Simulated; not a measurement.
# Cu2S2Fe2O2, PBE with spin-orbit coupling: a self-consistent calculation at fixed positions

Program: an electronic-structure code (development build), plane waves with its own PAW datasets. The cell matches entry 7129253 of the Crystallography Open Database, at 1.040 times its volume per atom.

## Input

Lengths are in Å, energies in eV and positions fractional. Keys for the starting density, mixing and convergence are left out.

```yaml
crystal:
  lattice:
    - [3.872683, 0.0, 0.0]
    - [0.0, 3.872683, 0.0]
    - [0.0, 0.0, 8.759869]
  atoms:
    - { symbol: Cu, position: [0.75, 0.25, 0.5], spin: 1, spin_axis: [1.0, 0.0, 0.0] }
    - { symbol: Cu, position: [0.25, 0.75, 0.5], spin: 1, spin_axis: [1.0, 0.0, 0.0] }
    - { symbol: S, position: [0.25, 0.25, 0.3442] }
    - { symbol: S, position: [0.75, 0.75, 0.6558] }
    - { symbol: Fe, position: [0.25, 0.75, 0.0], spin: 4, spin_axis: [1.0, 0.0, 0.0] }
    - { symbol: Fe, position: [0.75, 0.25, 0.0], spin: 4, spin_axis: [1.0, 0.0, 0.0] }
    - { symbol: O, position: [0.25, 0.25, 0.9256] }
    - { symbol: O, position: [0.75, 0.75, 0.0744] }
kpoints:
  mp_grid: { grid: [5, 5, 2], shift: [0.5, 0.5, 0.0] }
magnetization:
  noncollinear: true
  spin_orbit: true
scf:
  occupations: { method: fermi_dirac, width: 0.0268 }
hamiltonian:
  pseudopotentials: { kind: paw_fr }
  xc: pbe
basis:
  ecutwfc: 420
```

## Result

- Free energy: -25149.6444 eV per cell, -3143.7056 eV per atom (its zero depends on the PAW datasets)
- Energy extrapolated to zero smearing: -25149.6399 eV per cell
- Valence electrons: 94
- k-points at the start of the run: 18
- Spin: spinor wavefunctions
- Total spin moment of the cell: about (8.7, 0.0, 0.0) μB

Electrons near each atom are the smooth valence density's integral over a sphere (radii in Å: Cu 1.40, S 1.32, Fe 1.40, O 0.95). The spheres may overlap, only waves up to 11 Å⁻¹ are summed, and the values aren't ionic charges. The spin moments are the program's own, under a smooth weight round each atom that overlaps its neighbours', so an atom can show some of a neighbour's spin and they needn't add up to the total.

| Atom | Electrons | Spin moment (x, y, z), μB |
|---|---|---|
| Cu 1 | 18.63 | 0.07, 0.00, 0.00 |
| Cu 2 | 18.63 | 0.07, 0.00, 0.00 |
| S 3 | 5.30 | 0.08, 0.00, 0.00 |
| S 4 | 5.30 | 0.08, 0.00, 0.00 |
| Fe 5 | 15.48 | 3.55, 0.00, 0.00 |
| Fe 6 | 15.48 | 3.55, 0.00, 0.00 |
| O 7 | 5.65 | 0.80, 0.00, 0.00 |
| O 8 | 5.65 | 0.80, 0.00, 0.00 |

Long-wave Fourier components of the smooth valence density, as its integral over the cell times exp(-iG·r), in electrons:

| h k l | d, Å | Re | Im |
|---|---|---|---|
| 0 0 1 | 8.760 | -1.98 | 0.00 |
| 0 0 2 | 4.380 | 62.6 | 0.00 |
| 0 1 1 | 3.542 | -1.03 | 0.00 |
| 0 1 -1 | 3.542 | 1.03 | 0.00 |
| 1 0 1 | 3.542 | -1.03 | 0.00 |
| 1 0 -1 | 3.542 | 1.03 | 0.00 |
| 0 0 3 | 2.920 | -0.05 | 0.00 |
| 0 1 2 | 2.901 | 11.5 | 0.00 |
| 0 1 -2 | 2.901 | -11.5 | 0.00 |
| 1 0 2 | 2.901 | 11.5 | 0.00 |
| 1 0 -2 | 2.901 | -11.5 | 0.00 |
| 1 1 0 | 2.738 | 36.3 | 0.00 |
| 1 -1 0 | 2.738 | -36.3 | 0.00 |
| 1 1 1 | 2.614 | -11.4 | 0.00 |

This state isn't known to be the ground state.
